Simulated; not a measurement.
# NdBi2O4Br, PBE: a self-consistent calculation at fixed positions

Program: an electronic-structure code (development build), plane waves with its own PAW datasets. The cell matches entry 1526511 of the Crystallography Open Database, at 1.038 times its volume per atom.

## Input

Lengths are in Å, energies in eV and positions fractional. Keys for the starting density, mixing and convergence are left out.

```yaml
crystal:
  lattice:
    - [3.977032, 0.0, 0.0]
    - [0.0, 3.977032, 0.0]
    - [0.0, 0.0, 9.335266]
  atoms:
    - { symbol: Nd, position: [0.0, 0.0, 0.0] }
    - { symbol: Bi, position: [0.5, 0.5, 0.7242] }
    - { symbol: Bi, position: [0.5, 0.5, 0.2758] }
    - { symbol: O, position: [0.5, 0.0, 0.839] }
    - { symbol: O, position: [0.0, 0.5, 0.839] }
    - { symbol: O, position: [0.5, 0.0, 0.161] }
    - { symbol: O, position: [0.0, 0.5, 0.161] }
    - { symbol: Br, position: [0.0, 0.0, 0.5] }
kpoints:
  mp_grid: { grid: [5, 5, 2], shift: [0.5, 0.5, 0.0] }
magnetization:
  spin_polarized: false
scf:
  occupations: { method: fermi_dirac }
  lower_state_search: "off"
hamiltonian:
  pseudopotentials: { kind: paw }
  xc: pbe
basis:
  ecutwfc: 420
```

## Result

- Free energy: -37180.7161 eV per cell, -4647.5895 eV per atom (its zero depends on the PAW datasets)
- Energy extrapolated to zero smearing: -37180.4039 eV per cell
- Valence electrons: 75
- k-points at the start of the run: 12
- Spin: not polarised

Electrons near each atom are the smooth valence density's integral over a sphere (radii in Å: Nd 1.40, Bi 1.40, O 0.95, Br 1.40). The spheres may overlap, only waves up to 11 Å⁻¹ are summed, and the values aren't ionic charges.

| Atom | Electrons |
|---|---|
| Nd 1 | 11.46 |
| Bi 2 | 12.68 |
| Bi 3 | 12.68 |
| O 4 | 5.66 |
| O 5 | 5.66 |
| O 6 | 5.66 |
| O 7 | 5.66 |
| Br 8 | 6.05 |

Long-wave Fourier components of the smooth valence density, as its integral over the cell times exp(-iG·r), in electrons:

| h k l | d, Å | Re | Im |
|---|---|---|---|
| 0 0 1 | 9.335 | 14.2 | 0.00 |
| 0 0 2 | 4.668 | -15.6 | 0.00 |
| 0 1 0 | 3.977 | -6.77 | 0.00 |
| 1 0 0 | 3.977 | -6.77 | 0.00 |
| 0 1 1 | 3.659 | 7.37 | 0.00 |
| 0 1 -1 | 3.659 | 7.37 | 0.00 |
| 1 0 1 | 3.659 | 7.37 | 0.00 |
| 1 0 -1 | 3.659 | 7.37 | 0.00 |
| 0 0 3 | 3.112 | -7.02 | 0.00 |
| 0 1 2 | 3.027 | 24.5 | 0.00 |
| 0 1 -2 | 3.027 | 24.5 | 0.00 |
| 1 0 2 | 3.027 | 24.5 | 0.00 |
| 1 0 -2 | 3.027 | 24.5 | 0.00 |
| 1 1 0 | 2.812 | 5.81 | 0.00 |

This state isn't known to be the ground state.
